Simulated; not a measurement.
# In6Tb2Rb3O9Cl3, a composed functional: a self-consistent calculation at fixed positions

Program: an electronic-structure code (development build), plane waves with its own PAW datasets. The cell is a stack of two films. It was generated, and needn't be a real material.

## Input

Lengths are in Å, energies in eV and positions fractional. Keys for the starting density, mixing and convergence are left out.

```yaml
crystal:
  lattice:
    - [4.465166, -0.055503, 0.039039]
    - [0.19289, -4.543179, 0.089588]
    - [0.19743, -0.44742, 24.138174]
  atoms:
    - { symbol: In, position: [0.785191, 0.79397, 0.052099] }
    - { symbol: In, position: [0.815896, 0.806589, 0.257856] }
    - { symbol: In, position: [0.285781, 0.790295, 0.153593] }
    - { symbol: In, position: [0.325115, 0.821992, 0.365011] }
    - { symbol: In, position: [0.278413, 0.292288, 0.052791] }
    - { symbol: In, position: [0.273034, 0.314199, 0.254999] }
    - { symbol: Tb, position: [0.776075, 0.320397, 0.150544] }
    - { symbol: Tb, position: [0.80802, 0.285154, 0.362225] }
    - { symbol: Rb, position: [0.479136, 0.432931, 0.552817] }
    - { symbol: Rb, position: [0.550117, 0.50782, 0.741295] }
    - { symbol: Rb, position: [0.592767, 0.573451, 0.931672] }
    - { symbol: O, position: [0.031714, 0.997411, 0.573223] }
    - { symbol: O, position: [0.104157, 0.04636, 0.772191] }
    - { symbol: O, position: [0.147772, 0.100825, 0.954244] }
    - { symbol: O, position: [0.968388, 0.534151, 0.462651] }
    - { symbol: O, position: [0.032681, 0.596408, 0.658622] }
    - { symbol: O, position: [0.091143, 0.681608, 0.844486] }
    - { symbol: O, position: [0.589887, 0.94693, 0.465067] }
    - { symbol: O, position: [0.643636, 0.00341, 0.655356] }
    - { symbol: O, position: [0.716247, 0.063726, 0.840246] }
    - { symbol: Cl, position: [0.891809, 0.86414, 0.452959] }
    - { symbol: Cl, position: [0.993113, 0.952083, 0.637925] }
    - { symbol: Cl, position: [0.035144, 0.958526, 0.825827] }
kpoints:
  mp_grid: { grid: [4, 4, 1], shift: [0.0, 0.5, 0.5] }
magnetization:
  spin_polarized: false
scf:
  occupations: { method: fermi_dirac }
  lower_state_search: "off"
hamiltonian:
  pseudopotentials: { kind: paw }
  xc: { exchange: { pbe: 0.43, slater: 0.57 }, correlation: pbe }
basis:
  ecutwfc: 420
```

## Result

- Free energy: -70169.9056 eV per cell, -3050.8655 eV per atom (its zero depends on the PAW datasets)
- Energy extrapolated to zero smearing: -70169.0190 eV per cell
- Valence electrons: 218
- k-points at the start of the run: 8
- Spin: not polarised

Electrons near each atom are the smooth valence density's integral over a sphere (radii in Å: In 1.40, Tb 1.40, Rb 1.40, O 0.95, Cl 1.28). The spheres may overlap, only waves up to 11 Å⁻¹ are summed, and the values aren't ionic charges.

| Atom | Electrons |
|---|---|
| In 1 | 11.37 |
| In 2 | 11.43 |
| In 3 | 11.50 |
| In 4 | 11.48 |
| In 5 | 11.36 |
| In 6 | 11.43 |
| Tb 7 | 16.90 |
| Tb 8 | 16.86 |
| Rb 9 | 7.43 |
| Rb 10 | 7.43 |
| Rb 11 | 7.44 |
| O 12 | 5.68 |
| O 13 | 6.07 |
| O 14 | 5.28 |
| O 15 | 5.78 |
| O 16 | 5.57 |
| O 17 | 6.14 |
| O 18 | 5.99 |
| O 19 | 5.63 |
| O 20 | 5.81 |
| Cl 21 | 8.31 |
| Cl 22 | 7.59 |
| Cl 23 | 10.36 |

Long-wave Fourier components of the smooth valence density, as its integral over the cell times exp(-iG·r), in electrons:

| h k l | d, Å | Re | Im |
|---|---|---|---|
| 0 0 1 | 24.122 | 1.81 | -31.5 |
| 0 0 2 | 12.061 | -11.3 | -3.62 |
| 0 0 3 | 8.041 | -1.72 | -14.4 |
| 0 0 4 | 6.031 | -20.8 | -6.80 |
| 0 0 5 | 4.824 | 9.44 | -4.23 |
| 0 1 0 | 4.538 | 10.4 | 1.38 |
| 0 1 1 | 4.491 | -15.4 | 6.60 |
| 1 0 0 | 4.458 | 18.7 | 16.1 |
| 0 1 -1 | 4.430 | 5.18 | -15.2 |
| 1 0 1 | 4.396 | 2.90 | -3.19 |
| 1 0 -1 | 4.372 | -10.6 | -12.7 |
| 0 1 2 | 4.301 | -3.16 | 9.46 |
| 1 0 2 | 4.202 | -6.68 | 4.09 |
| 0 1 -2 | 4.196 | 2.15 | -3.95 |

This state isn't known to be the ground state.
